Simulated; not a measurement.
# Bi2Ba2Ag2SrCd2Sb2, a composed functional: a self-consistent calculation at fixed positions

Program: an electronic-structure code (development build), plane waves with its own PAW datasets. The cell is a stack of two films. It was generated, and needn't be a real material.

## Input

Lengths are in Å, energies in eV and positions fractional. Keys for the starting density, mixing and convergence are left out.

```yaml
crystal:
  lattice:
    - [8.469985, -0.369056, -0.085607]
    - [-0.210149, 4.770783, -0.045497]
    - [-0.092974, -0.086775, 9.582457]
  atoms:
    - { symbol: Bi, position: [0.412068, 0.379815, 0.421627] }
    - { symbol: Bi, position: [0.922433, 0.357235, 0.112252] }
    - { symbol: Ba, position: [0.943181, 0.410243, 0.432943] }
    - { symbol: Ba, position: [0.414423, 0.395106, 0.094621] }
    - { symbol: Ag, position: [0.681804, 0.887723, 0.250261] }
    - { symbol: Ag, position: [0.178862, 0.874278, 0.264211] }
    - { symbol: Sr, position: [0.518172, 0.423649, 0.731819] }
    - { symbol: Cd, position: [0.143717, 0.915087, 0.848988] }
    - { symbol: Cd, position: [0.876215, 0.883729, 0.605732] }
    - { symbol: Sb, position: [0.766883, 0.942913, 0.880172] }
    - { symbol: Sb, position: [0.241377, 0.93891, 0.588321] }
kpoints:
  mp_grid: { grid: [2, 4, 2], shift: [0.5, 0.0, 0.0] }
magnetization:
  spin_polarized: false
scf:
  occupations: { method: fermi_dirac }
  lower_state_search: "off"
hamiltonian:
  pseudopotentials: { kind: paw }
  xc: { exchange: r2scan, correlation: pbesol }
basis:
  ecutwfc: 500
```

## Result

- Free energy: -85158.3147 eV per cell, -7741.6650 eV per atom (its zero depends on the PAW datasets)
- Energy extrapolated to zero smearing: -85158.2400 eV per cell
- Valence electrons: 168
- k-points at the start of the run: 8
- Spin: not polarised

Electrons near each atom are the smooth valence density's integral over a sphere (radii in Å: Bi 1.40, Ba 1.40, Ag 1.40, Sr 1.40, Cd 1.40, Sb 1.40). The spheres may overlap, only waves up to 11 Å⁻¹ are summed, and the values aren't ionic charges.

| Atom | Electrons |
|---|---|
| Bi 1 | 12.90 |
| Bi 2 | 12.77 |
| Ba 3 | 7.46 |
| Ba 4 | 7.37 |
| Ag 5 | 17.90 |
| Ag 6 | 17.93 |
| Sr 7 | 8.01 |
| Cd 8 | 18.67 |
| Cd 9 | 18.83 |
| Sb 10 | 13.06 |
| Sb 11 | 13.15 |

Long-wave Fourier components of the smooth valence density, as its integral over the cell times exp(-iG·r), in electrons:

| h k l | d, Å | Re | Im |
|---|---|---|---|
| 0 0 1 | 9.580 | -10.7 | -7.15 |
| 1 0 0 | 8.444 | 20.1 | -2.58 |
| 1 0 -1 | 6.402 | 2.99 | -0.21 |
| 1 0 1 | 6.269 | 4.26 | 17.3 |
| 0 0 2 | 4.790 | -19.3 | -0.56 |
| 0 1 0 | 4.756 | 41.2 | 23.3 |
| 1 -1 0 | 4.309 | 24.9 | -16.5 |
| 0 1 -1 | 4.294 | 6.10 | -20.9 |
| 0 1 1 | 4.227 | -6.86 | 10.6 |
| 2 0 0 | 4.222 | -21.8 | 3.22 |
| 1 0 -2 | 4.204 | -5.58 | 6.51 |
| 1 0 2 | 4.129 | 13.7 | -7.55 |
| 1 1 0 | 3.997 | 23.2 | 14.8 |
| 1 -1 1 | 3.941 | 4.35 | 30.1 |

This state isn't known to be the ground state.
